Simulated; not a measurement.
# Li4B2Zr, PBE: a self-consistent calculation at fixed positions

Program: an electronic-structure code (development build), plane waves with its own PAW datasets. The cell is a known structure type with other elements put in, at an estimated volume. It was generated, and needn't be a real material.

## Input

Lengths are in Å, energies in eV and positions fractional. Keys for the starting density, mixing and convergence are left out.

```yaml
crystal:
  lattice:
    - [4.389899, 0.0, 0.0]
    - [-2.194949, 3.801765, 0.0]
    - [-2.194949, 1.267255, 5.635452]
  atoms:
    - { symbol: Li, position: [0.787, 0.213, 0.361] }
    - { symbol: Li, position: [0.213, 0.787, 0.639] }
    - { symbol: Li, position: [0.927, 0.073, 0.781] }
    - { symbol: Li, position: [0.073, 0.927, 0.219] }
    - { symbol: B, position: [0.635, 0.365, 0.905] }
    - { symbol: B, position: [0.365, 0.635, 0.095] }
    - { symbol: Zr, position: [0.5, 0.5, 0.5] }
kpoints:
  mp_grid: { grid: [5, 5, 3], shift: [0.0, 0.0, 0.0] }
magnetization:
  spin_polarized: false
scf:
  occupations: { method: fermi_dirac }
  lower_state_search: "off"
hamiltonian:
  pseudopotentials: { kind: paw }
  xc: pbe
basis:
  ecutwfc: 420
```

## Result

- Free energy: -5309.0345 eV per cell, -758.4335 eV per atom (its zero depends on the PAW datasets)
- Energy extrapolated to zero smearing: -5308.9837 eV per cell
- Valence electrons: 30
- k-points at the start of the run: 24
- Spin: not polarised

Electrons near each atom are the smooth valence density's integral over a sphere (radii in Å: Li 1.40, B 1.15, Zr 1.40). The spheres may overlap, only waves up to 11 Å⁻¹ are summed, and the values aren't ionic charges.

| Atom | Electrons |
|---|---|
| Li 1 | 3.07 |
| Li 2 | 3.07 |
| Li 3 | 2.85 |
| Li 4 | 2.85 |
| B 5 | 2.29 |
| B 6 | 2.29 |
| Zr 7 | 10.26 |

Long-wave Fourier components of the smooth valence density, as its integral over the cell times exp(-iG·r), in electrons:

| h k l | d, Å | Re | Im |
|---|---|---|---|
| 0 0 1 | 5.636 | -7.97 | 0.00 |
| 1 -1 -1 | 3.709 | -4.96 | 0.00 |
| 0 1 0 | 3.709 | -4.96 | 0.00 |
| 1 0 0 | 3.709 | -4.96 | 0.00 |
| 0 1 1 | 3.467 | 5.34 | 0.00 |
| 1 0 -1 | 3.467 | 5.34 | 0.00 |
| 1 -1 0 | 3.467 | 5.33 | 0.00 |
| 0 1 -1 | 2.826 | 4.28 | 0.00 |
| 1 0 1 | 2.826 | 4.28 | 0.00 |
| 1 -1 -2 | 2.826 | 4.28 | 0.00 |
| 0 0 2 | 2.818 | 2.05 | 0.00 |
| 0 1 2 | 2.527 | -2.90 | 0.00 |
| 1 0 -2 | 2.527 | -2.90 | 0.00 |
| 1 -1 1 | 2.527 | -2.89 | 0.00 |

This state isn't known to be the ground state.
